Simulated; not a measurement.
# SrCd2Sb2Mg2Na2As2, LDA: a self-consistent calculation at fixed positions

Program: an electronic-structure code (development build), plane waves with its own PAW datasets. The cell is a stack of two films. It was generated, and needn't be a real material.

## Input

Lengths are in Å, energies in eV and positions fractional. Keys for the starting density, mixing and convergence are left out.

```yaml
crystal:
  lattice:
    - [4.681956, -0.028086, -0.062009]
    - [-0.046015, 7.489805, 0.062815]
    - [-0.118995, 0.073574, 8.926556]
  atoms:
    - { symbol: Sr, position: [0.092081, 0.02731, 0.080887] }
    - { symbol: Cd, position: [0.615706, 0.635414, 0.246377] }
    - { symbol: Cd, position: [0.091238, 0.387616, 0.419245] }
    - { symbol: Sb, position: [0.619616, 0.293696, 0.253223] }
    - { symbol: Sb, position: [0.085639, 0.748084, 0.405208] }
    - { symbol: Mg, position: [0.082592, 0.285732, 0.881518] }
    - { symbol: Mg, position: [0.573437, 0.273319, 0.639538] }
    - { symbol: Na, position: [0.103609, 0.925186, 0.64217] }
    - { symbol: Na, position: [0.580974, 0.63571, 0.875851] }
    - { symbol: As, position: [0.073983, 0.529074, 0.636225] }
    - { symbol: As, position: [0.54837, 0.070987, 0.855443] }
kpoints:
  mp_grid: { grid: [4, 3, 2], shift: [0.5, 0.0, 0.5] }
magnetization:
  spin_polarized: false
scf:
  occupations: { method: fermi_dirac }
  lower_state_search: "off"
hamiltonian:
  pseudopotentials: { kind: paw }
  xc: lda
basis:
  ecutwfc: 420
```

## Result

- Free energy: -48635.3479 eV per cell, -4421.3953 eV per atom (its zero depends on the PAW datasets)
- Energy extrapolated to zero smearing: -48635.2950 eV per cell
- Valence electrons: 148
- k-points at the start of the run: 12
- Spin: not polarised

Electrons near each atom are the smooth valence density's integral over a sphere (radii in Å: Sr 1.40, Cd 1.40, Sb 1.40, Mg 1.40, Na 1.40, As 1.40). The spheres may overlap, only waves up to 11 Å⁻¹ are summed, and the values aren't ionic charges.

| Atom | Electrons |
|---|---|
| Sr 1 | 8.09 |
| Cd 2 | 18.87 |
| Cd 3 | 19.11 |
| Sb 4 | 13.22 |
| Sb 5 | 13.30 |
| Mg 6 | 8.96 |
| Mg 7 | 8.92 |
| Na 8 | 8.42 |
| Na 9 | 8.20 |
| As 10 | 14.33 |
| As 11 | 14.11 |

Long-wave Fourier components of the smooth valence density, as its integral over the cell times exp(-iG·r), in electrons:

| h k l | d, Å | Re | Im |
|---|---|---|---|
| 0 0 1 | 8.923 | -19.2 | -6.12 |
| 0 1 0 | 7.489 | -24.4 | -10.6 |
| 0 1 1 | 5.783 | 35.5 | 12.2 |
| 0 1 -1 | 5.691 | 15.2 | -22.2 |
| 1 0 0 | 4.681 | 6.97 | -2.83 |
| 0 0 2 | 4.462 | -18.8 | 18.8 |
| 1 0 -1 | 4.191 | -39.3 | 11.4 |
| 1 0 1 | 4.101 | -16.5 | 19.1 |
| 1 -1 0 | 3.990 | -7.24 | -6.80 |
| 1 1 0 | 3.948 | -6.75 | 0.47 |
| 0 1 2 | 3.861 | 11.2 | -6.91 |
| 0 1 -2 | 3.806 | 4.09 | 2.44 |
| 0 2 0 | 3.744 | -6.69 | -5.60 |
| 1 -1 -1 | 3.686 | 22.9 | 23.6 |

This state isn't known to be the ground state.
